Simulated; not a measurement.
# SiK2I6, PBE: a self-consistent calculation at fixed positions

Program: an electronic-structure code (development build), plane waves with its own PAW datasets. The cell is a known structure type with other elements put in, then strained and with its atoms displaced. It was generated, and needn't be a real material.

## Input

Lengths are in Å, energies in eV and positions fractional. Keys for the starting density, mixing and convergence are left out.

```yaml
crystal:
  lattice:
    - [0.051525, 5.676279, 5.797036]
    - [5.512642, 0.077212, 5.771349]
    - [5.489953, 5.627902, 0.099901]
  atoms:
    - { symbol: Si, position: [0.058943, 0.024481, 0.986319] }
    - { symbol: K, position: [0.188233, 0.246024, 0.304214] }
    - { symbol: K, position: [0.762217, 0.730712, 0.802679] }
    - { symbol: I, position: [0.74871, 0.307421, 0.254318] }
    - { symbol: I, position: [0.256031, 0.802649, 0.220583] }
    - { symbol: I, position: [0.297396, 0.761078, 0.730106] }
    - { symbol: I, position: [0.762095, 0.203565, 0.756886] }
    - { symbol: I, position: [0.295347, 0.162134, 0.745458] }
    - { symbol: I, position: [0.765973, 0.756089, 0.278534] }
kpoints:
  mp_grid: { grid: [3, 3, 3], shift: [0.0, 0.5, 0.5] }
magnetization:
  spin_polarized: false
scf:
  occupations: { method: methfessel_paxton, width: 0.0318 }
  lower_state_search: "off"
hamiltonian:
  pseudopotentials: { kind: paw }
  xc: pbe
basis:
  ecutwfc: 420
```

## Result

- Free energy: -48793.0773 eV per cell, -5421.4530 eV per atom (its zero depends on the PAW datasets)
- Energy extrapolated to zero smearing: -48793.0773 eV per cell
- Valence electrons: 124
- k-points at the start of the run: 14
- Spin: not polarised

Electrons near each atom are the smooth valence density's integral over a sphere (radii in Å: Si 1.40, K 1.40, I 1.40). The spheres may overlap, only waves up to 11 Å⁻¹ are summed, and the values aren't ionic charges.

| Atom | Electrons |
|---|---|
| Si 1 | 3.42 |
| K 2 | 7.80 |
| K 3 | 7.79 |
| I 4 | 15.06 |
| I 5 | 15.18 |
| I 6 | 15.10 |
| I 7 | 15.07 |
| I 8 | 15.32 |
| I 9 | 15.06 |

Long-wave Fourier components of the smooth valence density, as its integral over the cell times exp(-iG·r), in electrons:

| h k l | d, Å | Re | Im |
|---|---|---|---|
| 1 1 1 | 6.558 | 1.76 | -0.10 |
| 1 0 0 | 6.478 | -0.42 | 0.83 |
| 0 1 0 | 6.442 | 15.5 | 2.55 |
| 0 0 1 | 6.408 | 0.88 | 0.61 |
| 1 1 0 | 5.733 | 14.9 | -18.8 |
| 1 0 1 | 5.612 | 16.5 | -9.00 |
| 0 1 1 | 5.475 | 15.0 | 14.3 |
| 2 1 1 | 4.056 | -13.7 | -5.19 |
| 1 2 1 | 3.986 | -5.28 | 5.34 |
| 0 1 -1 | 3.967 | -8.64 | -7.80 |
| 1 0 -1 | 3.934 | -11.5 | 9.24 |
| 1 1 2 | 3.929 | -13.2 | -3.11 |
| 1 -1 0 | 3.909 | -12.8 | -10.0 |
| 2 2 1 | 3.471 | -17.6 | 0.43 |

This state isn't known to be the ground state.
